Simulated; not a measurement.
# Rh3Hf, PBE: a self-consistent calculation at fixed positions

Program: an electronic-structure code (development build), plane waves with its own PAW datasets. The cell is a known structure type with other elements put in, at an estimated volume. It was generated, and needn't be a real material.

## Input

Lengths are in Å, energies in eV and positions fractional. Keys for the starting density, mixing and convergence are left out.

```yaml
crystal:
  lattice:
    - [3.817548, 0.0, 0.0]
    - [0.0, 3.817548, 0.0]
    - [0.0, 0.0, 3.817548]
  atoms:
    - { symbol: Rh, position: [0.0, 0.5, 0.5] }
    - { symbol: Rh, position: [0.5, 0.0, 0.5] }
    - { symbol: Rh, position: [0.5, 0.5, 0.0] }
    - { symbol: Hf, position: [0.0, 0.0, 0.0] }
kpoints:
  mp_grid: { grid: [5, 5, 5], shift: [0.0, 0.0, 0.0] }
magnetization:
  spin_polarized: false
scf:
  occupations: { method: fermi_dirac }
  lower_state_search: "off"
hamiltonian:
  pseudopotentials: { kind: paw }
  xc: pbe
basis:
  ecutwfc: 420
```

## Result

- Free energy: -34932.5426 eV per cell, -8733.1357 eV per atom (its zero depends on the PAW datasets)
- Energy extrapolated to zero smearing: -34932.4913 eV per cell
- Valence electrons: 77
- k-points at the start of the run: 10
- Spin: not polarised

Electrons near each atom are the smooth valence density's integral over a sphere (radii in Å: Rh 1.40, Hf 1.40). The spheres may overlap, only waves up to 11 Å⁻¹ are summed, and the values aren't ionic charges.

| Atom | Electrons |
|---|---|
| Rh 1 | 16.65 |
| Rh 2 | 16.65 |
| Rh 3 | 16.65 |
| Hf 4 | 24.47 |

Long-wave Fourier components of the smooth valence density, as its integral over the cell times exp(-iG·r), in electrons:

| h k l | d, Å | Re | Im |
|---|---|---|---|
| 0 0 1 | 3.817 | 7.29 | 0.00 |
| 0 1 0 | 3.817 | 7.29 | 0.00 |
| 1 0 0 | 3.817 | 7.29 | 0.00 |
| 0 1 1 | 2.699 | 6.44 | 0.00 |
| 0 1 -1 | 2.699 | 6.44 | 0.00 |
| 1 0 1 | 2.699 | 6.44 | 0.00 |
| 1 0 -1 | 2.699 | 6.44 | 0.00 |
| 1 1 0 | 2.699 | 6.44 | 0.00 |
| 1 -1 0 | 2.699 | 6.44 | 0.00 |
| 1 1 1 | 2.204 | 36.4 | 0.00 |
| 1 1 -1 | 2.204 | 36.4 | 0.00 |
| 1 -1 1 | 2.204 | 36.4 | 0.00 |
| 1 -1 -1 | 2.204 | 36.4 | 0.00 |
| 0 0 2 | 1.909 | 29.9 | 0.00 |

This state isn't known to be the ground state.
